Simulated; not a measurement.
# Re4B4, r2SCAN with spin-orbit coupling: a self-consistent calculation at fixed positions

Program: an electronic-structure code (development build), plane waves with its own PAW datasets. The cell is a known structure type with other elements put in, at an estimated volume. It was generated, and needn't be a real material.

## Input

Lengths are in Å, energies in eV and positions fractional. Keys for the starting density, mixing and convergence are left out.

```yaml
crystal:
  lattice:
    - [4.263551, 0.0, 0.0]
    - [0.0, 4.263551, 0.0]
    - [0.0, 0.0, 4.263551]
  atoms:
    - { symbol: Re, position: [0.14, 0.14, 0.14], spin: 2, spin_axis: [0.0, 0.0, 1.0] }
    - { symbol: Re, position: [0.36, 0.86, 0.64], spin: 2, spin_axis: [0.0, 0.0, 1.0] }
    - { symbol: Re, position: [0.64, 0.36, 0.86], spin: 2, spin_axis: [0.0, 0.0, 1.0] }
    - { symbol: Re, position: [0.86, 0.64, 0.36], spin: 2, spin_axis: [0.0, 0.0, 1.0] }
    - { symbol: B, position: [0.84, 0.84, 0.84] }
    - { symbol: B, position: [0.66, 0.16, 0.34] }
    - { symbol: B, position: [0.34, 0.66, 0.16] }
    - { symbol: B, position: [0.16, 0.34, 0.66] }
kpoints:
  mp_grid: { grid: [4, 4, 4], shift: [0.0, 0.0, 0.0] }
magnetization:
  noncollinear: true
  spin_orbit: true
scf:
  occupations: { method: fermi_dirac }
hamiltonian:
  pseudopotentials: { kind: paw_fr }
  xc: r2scan
basis:
  ecutwfc: 500
```

## Result

- Free energy: -44050.0915 eV per cell, -5506.2614 eV per atom (its zero depends on the PAW datasets)
- Energy extrapolated to zero smearing: -44050.0182 eV per cell
- Valence electrons: 72
- k-points at the start of the run: 36
- Spin: spinor wavefunctions, with every site's spin moment under 0.01 μB

Electrons near each atom are the smooth valence density's integral over a sphere (radii in Å: Re 1.40, B 1.15). The spheres may overlap, only waves up to 11 Å⁻¹ are summed, and the values aren't ionic charges.

| Atom | Electrons |
|---|---|
| Re 1 | 14.54 |
| Re 2 | 14.54 |
| Re 3 | 14.54 |
| Re 4 | 14.54 |
| B 5 | 3.27 |
| B 6 | 3.27 |
| B 7 | 3.27 |
| B 8 | 3.27 |

Long-wave Fourier components of the smooth valence density, as its integral over the cell times exp(-iG·r), in electrons:

| h k l | d, Å | Re | Im |
|---|---|---|---|
| 0 1 1 | 3.015 | 0.00 | -13.8 |
| 0 1 -1 | 3.015 | 0.00 | -13.8 |
| 1 0 1 | 3.015 | 0.00 | -13.8 |
| 1 0 -1 | 3.015 | 0.00 | 13.8 |
| 1 1 0 | 3.015 | 0.00 | -13.8 |
| 1 -1 0 | 3.015 | 0.00 | -13.8 |
| 1 1 1 | 2.462 | 7.30 | 9.47 |
| 1 1 -1 | 2.462 | 7.30 | -9.47 |
| 1 -1 1 | 2.462 | 7.30 | -9.47 |
| 1 -1 -1 | 2.462 | 7.30 | 9.47 |
| 0 0 2 | 2.132 | -4.82 | 0.00 |
| 0 2 0 | 2.132 | -4.82 | 0.00 |
| 2 0 0 | 2.132 | -4.82 | 0.00 |
| 0 1 2 | 1.907 | 0.00 | -9.50 |

This state isn't known to be the ground state.
